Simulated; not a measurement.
# Li3Sn2In2GeMgPd, PBE: a self-consistent calculation at fixed positions

Program: an electronic-structure code (development build), plane waves with its own PAW datasets. The cell is a stack of two films. It was generated, and needn't be a real material.

## Input

Lengths are in Å, energies in eV and positions fractional. Keys for the starting density, mixing and convergence are left out.

```yaml
crystal:
  lattice:
    - [4.574031, -0.019596, -0.023727]
    - [-2.303986, 3.944614, -0.01249]
    - [-0.062061, -0.073553, 11.988124]
  atoms:
    - { symbol: Li, position: [0.371094, 0.528418, 0.264424] }
    - { symbol: Li, position: [0.699517, 0.201746, 0.617693] }
    - { symbol: Sn, position: [0.710612, 0.208191, 0.090096] }
    - { symbol: Sn, position: [0.028532, 0.85846, 0.440545] }
    - { symbol: In, position: [0.044179, 0.876621, 0.176931] }
    - { symbol: In, position: [0.375438, 0.544416, 0.530851] }
    - { symbol: Ge, position: [0.450523, 0.371073, 0.747211] }
    - { symbol: Li, position: [0.454699, 0.377578, 0.958553] }
    - { symbol: Mg, position: [0.790252, 0.037525, 0.88662] }
    - { symbol: Pd, position: [0.12098, 0.704146, 0.816305] }
kpoints:
  mp_grid: { grid: [5, 5, 2], shift: [0.0, 0.0, 0.0] }
magnetization:
  spin_polarized: false
scf:
  occupations: { method: fermi_dirac }
  lower_state_search: "off"
hamiltonian:
  pseudopotentials: { kind: paw }
  xc: pbe
basis:
  ecutwfc: 420
```

## Result

- Free energy: -37050.9807 eV per cell, -3705.0981 eV per atom (its zero depends on the PAW datasets)
- Energy extrapolated to zero smearing: -37050.9377 eV per cell
- Valence electrons: 105
- k-points at the start of the run: 26
- Spin: not polarised

Electrons near each atom are the smooth valence density's integral over a sphere (radii in Å: Li 1.40, Sn 1.40, In 1.40, Ge 1.40, Mg 1.40, Pd 1.40). The spheres may overlap, only waves up to 11 Å⁻¹ are summed, and the values aren't ionic charges.

| Atom | Electrons |
|---|---|
| Li 1 | 2.53 |
| Li 2 | 2.76 |
| Sn 3 | 12.43 |
| Sn 4 | 12.25 |
| In 5 | 11.55 |
| In 6 | 11.57 |
| Ge 7 | 12.85 |
| Li 8 | 2.97 |
| Mg 9 | 9.07 |
| Pd 10 | 17.21 |

Long-wave Fourier components of the smooth valence density, as its integral over the cell times exp(-iG·r), in electrons:

| h k l | d, Å | Re | Im |
|---|---|---|---|
| 0 0 1 | 11.987 | 6.70 | 14.9 |
| 0 0 2 | 5.994 | -4.71 | 3.76 |
| 0 0 3 | 3.996 | -36.1 | -15.6 |
| 1 -1 0 | 3.969 | 2.53 | -12.3 |
| 1 0 0 | 3.939 | 7.05 | -6.52 |
| 0 1 0 | 3.934 | -0.25 | 7.39 |
| 1 -1 -1 | 3.771 | -13.3 | 1.85 |
| 1 -1 1 | 3.765 | -19.8 | -3.79 |
| 1 0 -1 | 3.760 | -4.25 | 25.6 |
| 0 1 -1 | 3.752 | 8.25 | 4.54 |
| 1 0 1 | 3.726 | 11.2 | 3.94 |
| 0 1 1 | 3.725 | 12.3 | -25.4 |
| 1 0 -2 | 3.315 | -7.69 | -2.62 |
| 1 -1 -2 | 3.314 | -0.47 | 12.2 |

This state isn't known to be the ground state.
